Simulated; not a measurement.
# P2S2F2, r2SCAN: a self-consistent calculation at fixed positions

Program: an electronic-structure code (development build), plane waves with its own PAW datasets. The cell is a known structure type with other elements put in, at an estimated volume. It was generated, and needn't be a real material.

## Input

Lengths are in Å, energies in eV and positions fractional. Keys for the starting density, mixing and convergence are left out.

```yaml
crystal:
  lattice:
    - [3.479952, 0.0, 0.0]
    - [0.0, 3.479952, 0.0]
    - [0.0, 0.0, 7.283896]
  atoms:
    - { symbol: P, position: [0.0, 0.0, 0.0] }
    - { symbol: P, position: [0.5, 0.5, 0.0] }
    - { symbol: S, position: [0.5, 0.0, 0.65] }
    - { symbol: S, position: [0.0, 0.5, 0.35] }
    - { symbol: F, position: [0.5, 0.0, 0.265] }
    - { symbol: F, position: [0.0, 0.5, 0.735] }
kpoints:
  mp_grid: { grid: [5, 5, 3], shift: [0.0, 0.0, 0.0] }
magnetization:
  spin_polarized: false
scf:
  occupations: { method: fermi_dirac, width: 0.0451 }
  lower_state_search: "off"
hamiltonian:
  pseudopotentials: { kind: paw }
  xc: r2scan
basis:
  ecutwfc: 500
```

## Result

- Free energy: -4939.5449 eV per cell, -823.2575 eV per atom (its zero depends on the PAW datasets)
- Energy extrapolated to zero smearing: -4939.5260 eV per cell
- Valence electrons: 36
- k-points at the start of the run: 12
- Spin: not polarised

Electrons near each atom are the smooth valence density's integral over a sphere (radii in Å: P 1.39, S 1.32, F 0.96). The spheres may overlap, only waves up to 11 Å⁻¹ are summed, and the values aren't ionic charges.

| Atom | Electrons |
|---|---|
| P 1 | 4.24 |
| P 2 | 4.24 |
| S 3 | 4.75 |
| S 4 | 4.75 |
| F 5 | 6.62 |
| F 6 | 6.62 |

Long-wave Fourier components of the smooth valence density, as its integral over the cell times exp(-iG·r), in electrons:

| h k l | d, Å | Re | Im |
|---|---|---|---|
| 0 0 1 | 7.284 | 0.81 | 0.00 |
| 0 0 2 | 3.642 | -8.90 | 0.00 |
| 0 1 1 | 3.140 | 0.00 | -6.74 |
| 0 1 -1 | 3.140 | 0.00 | 6.74 |
| 1 0 1 | 3.140 | 0.00 | 6.74 |
| 1 0 -1 | 3.140 | 0.00 | -6.74 |
| 0 1 2 | 2.516 | 0.00 | -1.28 |
| 0 1 -2 | 2.516 | 0.00 | 1.28 |
| 1 0 2 | 2.516 | 0.00 | 1.28 |
| 1 0 -2 | 2.516 | 0.00 | -1.28 |
| 1 1 0 | 2.461 | -11.3 | 0.00 |
| 1 -1 0 | 2.461 | -11.3 | 0.00 |
| 0 0 3 | 2.428 | 7.43 | 0.00 |
| 1 1 1 | 2.331 | 3.81 | 0.00 |

This state isn't known to be the ground state.
